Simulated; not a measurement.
# V2Na2O4, BLYP: a self-consistent calculation at fixed positions

Program: an electronic-structure code (development build), plane waves with its own PAW datasets. The cell is a known structure type with other elements put in, at an estimated volume. It was generated, and needn't be a real material.

## Input

Lengths are in Å, energies in eV and positions fractional. Keys for the starting density, mixing and convergence are left out.

```yaml
crystal:
  lattice:
    - [0.0, 5.217142, 0.0]
    - [3.01212, 0.0, 0.0]
    - [0.0, -1.739044, 5.48619]
  atoms:
    - { symbol: V, position: [0.0, 0.5, 0.5], spin: 2.0 }
    - { symbol: V, position: [0.5, 0.0, 0.5], spin: -2.0 }
    - { symbol: Na, position: [0.0, 0.0, 0.0] }
    - { symbol: Na, position: [0.5, 0.5, 0.0] }
    - { symbol: O, position: [0.235, 0.0, 0.705] }
    - { symbol: O, position: [0.735, 0.5, 0.705] }
    - { symbol: O, position: [0.265, 0.5, 0.295] }
    - { symbol: O, position: [0.765, 0.0, 0.295] }
kpoints:
  mp_grid: { grid: [4, 6, 4], shift: [0.0, 0.0, 0.0] }
magnetization:
  spin_polarized: true
scf:
  occupations: { method: fermi_dirac }
hamiltonian:
  pseudopotentials: { kind: paw }
  xc: blyp
basis:
  ecutwfc: 420
```

## Result

- Free energy: -11101.7747 eV per cell, -1387.7218 eV per atom (its zero depends on the PAW datasets)
- Energy extrapolated to zero smearing: -11101.6913 eV per cell
- Valence electrons: 68
- k-points at the start of the run: 40
- Spin: collinear
- Total spin moment of the cell: about 0.0 μB

Electrons near each atom are the smooth valence density's integral over a sphere (radii in Å: V 1.40, Na 1.40, O 0.95). The spheres may overlap, only waves up to 11 Å⁻¹ are summed, and the values aren't ionic charges. The spin moments are the program's own, from other spheres that don't overlap.

| Atom | Electrons | Spin moment, μB |
|---|---|---|
| V 1 | 12.57 | 1.38 |
| V 2 | 12.57 | -1.38 |
| Na 3 | 8.51 | 0.00 |
| Na 4 | 8.51 | 0.00 |
| O 5 | 5.72 | 0.00 |
| O 6 | 5.72 | 0.00 |
| O 7 | 5.72 | 0.00 |
| O 8 | 5.72 | 0.00 |

Long-wave Fourier components of the smooth valence density, as its integral over the cell times exp(-iG·r), in electrons:

| h k l | d, Å | Re | Im |
|---|---|---|---|
| 0 0 1 | 5.486 | -12.3 | 0.00 |
| 0 0 2 | 2.743 | 13.8 | 0.00 |
| 1 1 0 | 2.576 | -0.79 | 0.00 |
| 1 -1 0 | 2.576 | -0.79 | 0.00 |
| 2 0 -1 | 2.576 | -0.76 | 0.00 |
| 1 1 -1 | 2.487 | 11.2 | 0.00 |
| 1 -1 -1 | 2.487 | 11.2 | 0.00 |
| 2 0 0 | 2.487 | 11.2 | 0.00 |
| 1 1 1 | 2.203 | 37.1 | 0.00 |
| 1 -1 1 | 2.203 | 37.1 | 0.00 |
| 2 0 -2 | 2.203 | 37.0 | 0.00 |
| 2 0 1 | 2.044 | 4.61 | 0.00 |
| 1 1 -2 | 2.044 | 4.67 | 0.00 |
| 1 -1 -2 | 2.044 | 4.67 | 0.00 |

This state isn't known to be the ground state.
